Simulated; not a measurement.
# Sc4As6Si2, a composed functional: a self-consistent calculation at fixed positions

Program: an electronic-structure code (development build), plane waves with its own PAW datasets. The cell is a known structure type with other elements put in, at an estimated volume. It was generated, and needn't be a real material.

## Input

Lengths are in Å, energies in eV and positions fractional. Keys for the starting density, mixing and convergence are left out.

```yaml
crystal:
  lattice:
    - [5.440755, 0.0, 0.0]
    - [-2.720378, 4.711837, 0.0]
    - [0.0, 0.0, 8.703008]
  atoms:
    - { symbol: Sc, position: [0.3333, 0.6667, 0.0625] }
    - { symbol: Sc, position: [0.6666, 0.3333, 0.5625] }
    - { symbol: Sc, position: [0.3333, 0.6667, 0.4375] }
    - { symbol: Sc, position: [0.6667, 0.3334, 0.9375] }
    - { symbol: As, position: [0.16667, 0.33334, 0.25] }
    - { symbol: As, position: [0.83333, 0.16667, 0.75] }
    - { symbol: As, position: [0.66666, 0.83333, 0.25] }
    - { symbol: As, position: [0.83333, 0.66666, 0.75] }
    - { symbol: As, position: [0.16667, 0.83333, 0.25] }
    - { symbol: As, position: [0.33334, 0.16667, 0.75] }
    - { symbol: Si, position: [0.0, 0.0, 0.0] }
    - { symbol: Si, position: [0.0, 0.0, 0.5] }
kpoints:
  mp_grid: { grid: [4, 4, 2], shift: [0.0, 0.0, 0.0] }
magnetization:
  spin_polarized: false
scf:
  occupations: { method: fermi_dirac }
  lower_state_search: "off"
hamiltonian:
  pseudopotentials: { kind: paw }
  xc: { exchange: { rpw86: 0.33, pbe: 0.67 }, correlation: pbe }
basis:
  ecutwfc: 420
```

## Result

- Free energy: -39039.9610 eV per cell, -3253.3301 eV per atom (its zero depends on the PAW datasets)
- Energy extrapolated to zero smearing: -39039.8218 eV per cell
- Valence electrons: 142
- k-points at the start of the run: 14
- Spin: not polarised

Electrons near each atom are the smooth valence density's integral over a sphere (radii in Å: Sc 1.40, As 1.40, Si 1.40). The spheres may overlap, only waves up to 11 Å⁻¹ are summed, and the values aren't ionic charges.

| Atom | Electrons |
|---|---|
| Sc 1 | 10.35 |
| Sc 2 | 10.35 |
| Sc 3 | 10.35 |
| Sc 4 | 10.35 |
| As 5 | 14.58 |
| As 6 | 14.58 |
| As 7 | 14.58 |
| As 8 | 14.58 |
| As 9 | 14.58 |
| As 10 | 14.58 |
| Si 11 | 3.24 |
| Si 12 | 3.24 |

Long-wave Fourier components of the smooth valence density, as its integral over the cell times exp(-iG·r), in electrons:

| h k l | d, Å | Re | Im |
|---|---|---|---|
| 0 1 0 | 4.712 | 0.14 | 0.00 |
| 1 0 0 | 4.712 | 0.14 | 0.00 |
| 1 -1 0 | 4.712 | 0.14 | -0.01 |
| 0 0 2 | 4.351 | -45.6 | 0.00 |
| 0 1 1 | 4.144 | 31.6 | 0.00 |
| 0 1 -1 | 4.144 | -31.6 | 0.00 |
| 1 0 1 | 4.144 | -31.6 | 0.00 |
| 1 0 -1 | 4.144 | 31.6 | 0.00 |
| 1 -1 1 | 4.144 | 31.6 | 0.00 |
| 1 -1 -1 | 4.144 | -31.6 | 0.00 |
| 0 1 2 | 3.197 | -17.3 | 0.00 |
| 0 1 -2 | 3.197 | -17.3 | 0.00 |
| 1 0 2 | 3.197 | -17.3 | 0.00 |
| 1 0 -2 | 3.197 | -17.3 | 0.00 |

This state isn't known to be the ground state.
